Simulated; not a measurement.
# Ga2SrRu2, PBE: a self-consistent calculation at fixed positions

Program: an electronic-structure code (development build), plane waves with its own PAW datasets. The cell is a known structure type with other elements put in, then strained and with its atoms displaced. It was generated, and needn't be a real material.

## Input

Lengths are in Å, energies in eV and positions fractional. Keys for the starting density, mixing and convergence are left out.

```yaml
crystal:
  lattice:
    - [-0.025606, 4.117026, -0.029011]
    - [4.094489, -0.025606, -0.007969]
    - [2.045443, 2.08576, -5.645743]
  atoms:
    - { symbol: Ga, position: [0.354381, 0.346546, 0.235391] }
    - { symbol: Ga, position: [0.603062, 0.607548, 0.749726] }
    - { symbol: Sr, position: [0.02779, 0.002203, 0.981419] }
    - { symbol: Ru, position: [0.745547, 0.247127, 0.510442] }
    - { symbol: Ru, position: [0.276047, 0.757847, 0.473866] }
kpoints:
  mp_grid: { grid: [5, 5, 3], shift: [0.5, 0.5, 0.0] }
magnetization:
  spin_polarized: false
scf:
  occupations: { method: fermi_dirac }
  lower_state_search: "off"
hamiltonian:
  pseudopotentials: { kind: paw }
  xc: pbe
basis:
  ecutwfc: 420
```

## Result

- Free energy: -22868.2116 eV per cell, -4573.6423 eV per atom (its zero depends on the PAW datasets)
- Energy extrapolated to zero smearing: -22868.1310 eV per cell
- Valence electrons: 68
- k-points at the start of the run: 38
- Spin: not polarised

Electrons near each atom are the smooth valence density's integral over a sphere (radii in Å: Ga 1.40, Sr 1.40, Ru 1.40). The spheres may overlap, only waves up to 11 Å⁻¹ are summed, and the values aren't ionic charges.

| Atom | Electrons |
|---|---|
| Ga 1 | 12.43 |
| Ga 2 | 12.44 |
| Sr 3 | 8.13 |
| Ru 4 | 15.16 |
| Ru 5 | 15.15 |

Long-wave Fourier components of the smooth valence density, as its integral over the cell times exp(-iG·r), in electrons:

| h k l | d, Å | Re | Im |
|---|---|---|---|
| 0 0 1 | 5.627 | -18.7 | -0.40 |
| 1 0 1 | 3.884 | -9.35 | -3.07 |
| 0 1 1 | 3.853 | -7.45 | -2.29 |
| 1 0 0 | 3.848 | -10.8 | -2.84 |
| 0 1 0 | 3.842 | -7.03 | -2.11 |
| 1 -1 0 | 2.921 | 3.58 | 0.07 |
| 1 1 1 | 2.885 | 2.63 | 6.05 |
| 0 0 2 | 2.813 | 4.20 | 1.08 |
| 1 0 2 | 2.792 | 17.5 | 2.85 |
| 0 1 2 | 2.771 | 11.0 | 3.14 |
| 0 1 -1 | 2.760 | 13.5 | 0.83 |
| 1 0 -1 | 2.753 | 19.2 | -0.61 |
| 1 -1 1 | 2.600 | 20.5 | -0.20 |
| 1 -1 -1 | 2.585 | 21.2 | -2.74 |

This state isn't known to be the ground state.
